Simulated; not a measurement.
# Na2Cr2F8, r2SCAN: a self-consistent calculation at fixed positions

Program: an electronic-structure code (development build), plane waves with its own PAW datasets. The cell is a known structure type with other elements put in, at an estimated volume. It was generated, and needn't be a real material.

## Input

Lengths are in Å, energies in eV and positions fractional. Keys for the starting density, mixing and convergence are left out.

```yaml
crystal:
  lattice:
    - [5.78597739, 0.0, 0.0]
    - [0.0, 4.91833221, 0.0]
    - [-1.84900873, 0.0, 5.4878815]
  atoms:
    - { symbol: Na, position: [0.5, 0.5, 0.0] }
    - { symbol: Na, position: [0.5, 0.0, 0.5] }
    - { symbol: Cr, position: [0.0, 0.5, 0.5] }
    - { symbol: Cr, position: [0.0, 0.0, 0.0] }
    - { symbol: F, position: [0.878, 0.767, 0.66] }
    - { symbol: F, position: [0.122, 0.267, 0.84] }
    - { symbol: F, position: [0.122, 0.233, 0.34] }
    - { symbol: F, position: [0.878, 0.733, 0.16] }
    - { symbol: F, position: [0.304, 0.651, 0.615] }
    - { symbol: F, position: [0.696, 0.151, 0.885] }
    - { symbol: F, position: [0.696, 0.349, 0.385] }
    - { symbol: F, position: [0.304, 0.849, 0.115] }
kpoints:
  mp_grid: { grid: [4, 4, 4], shift: [0.0, 0.0, 0.0] }
magnetization:
  spin_polarized: false
scf:
  occupations: { method: fermi_dirac }
  lower_state_search: "off"
hamiltonian:
  pseudopotentials: { kind: paw }
  xc: r2scan
basis:
  ecutwfc: 500
```

## Result

- Free energy: -16228.4914 eV per cell, -1352.3743 eV per atom (its zero depends on the PAW datasets)
- Energy extrapolated to zero smearing: -16228.2213 eV per cell
- Valence electrons: 102
- k-points at the start of the run: 30
- Spin: not polarised

Electrons near each atom are the smooth valence density's integral over a sphere (radii in Å: Na 1.40, Cr 1.40, F 0.96). The spheres may overlap, only waves up to 11 Å⁻¹ are summed, and the values aren't ionic charges.

| Atom | Electrons |
|---|---|
| Na 1 | 8.38 |
| Na 2 | 8.38 |
| Cr 3 | 14.25 |
| Cr 4 | 14.25 |
| F 5 | 6.75 |
| F 6 | 6.75 |
| F 7 | 6.75 |
| F 8 | 6.75 |
| F 9 | 6.77 |
| F 10 | 6.77 |
| F 11 | 6.77 |
| F 12 | 6.77 |

Long-wave Fourier components of the smooth valence density, as its integral over the cell times exp(-iG·r), in electrons:

| h k l | d, Å | Re | Im |
|---|---|---|---|
| 1 0 0 | 5.483 | 18.1 | 0.00 |
| 0 1 1 | 3.663 | 15.3 | 0.00 |
| 0 1 -1 | 3.663 | 15.3 | 0.00 |
| 1 1 0 | 3.661 | 1.96 | 0.00 |
| 1 -1 0 | 3.661 | -1.96 | 0.00 |
| 1 1 -1 | 3.398 | 39.2 | 0.00 |
| 1 -1 -1 | 3.398 | 39.2 | 0.00 |
| 1 0 -2 | 2.844 | 3.88 | 0.00 |
| 1 1 1 | 2.784 | 17.5 | 0.00 |
| 1 -1 1 | 2.784 | 17.5 | 0.00 |
| 0 0 2 | 2.744 | 24.0 | 0.00 |
| 2 0 0 | 2.742 | 14.7 | 0.00 |
| 1 1 -2 | 2.462 | 0.22 | 0.00 |
| 1 -1 -2 | 2.462 | -0.22 | 0.00 |

This state isn't known to be the ground state.
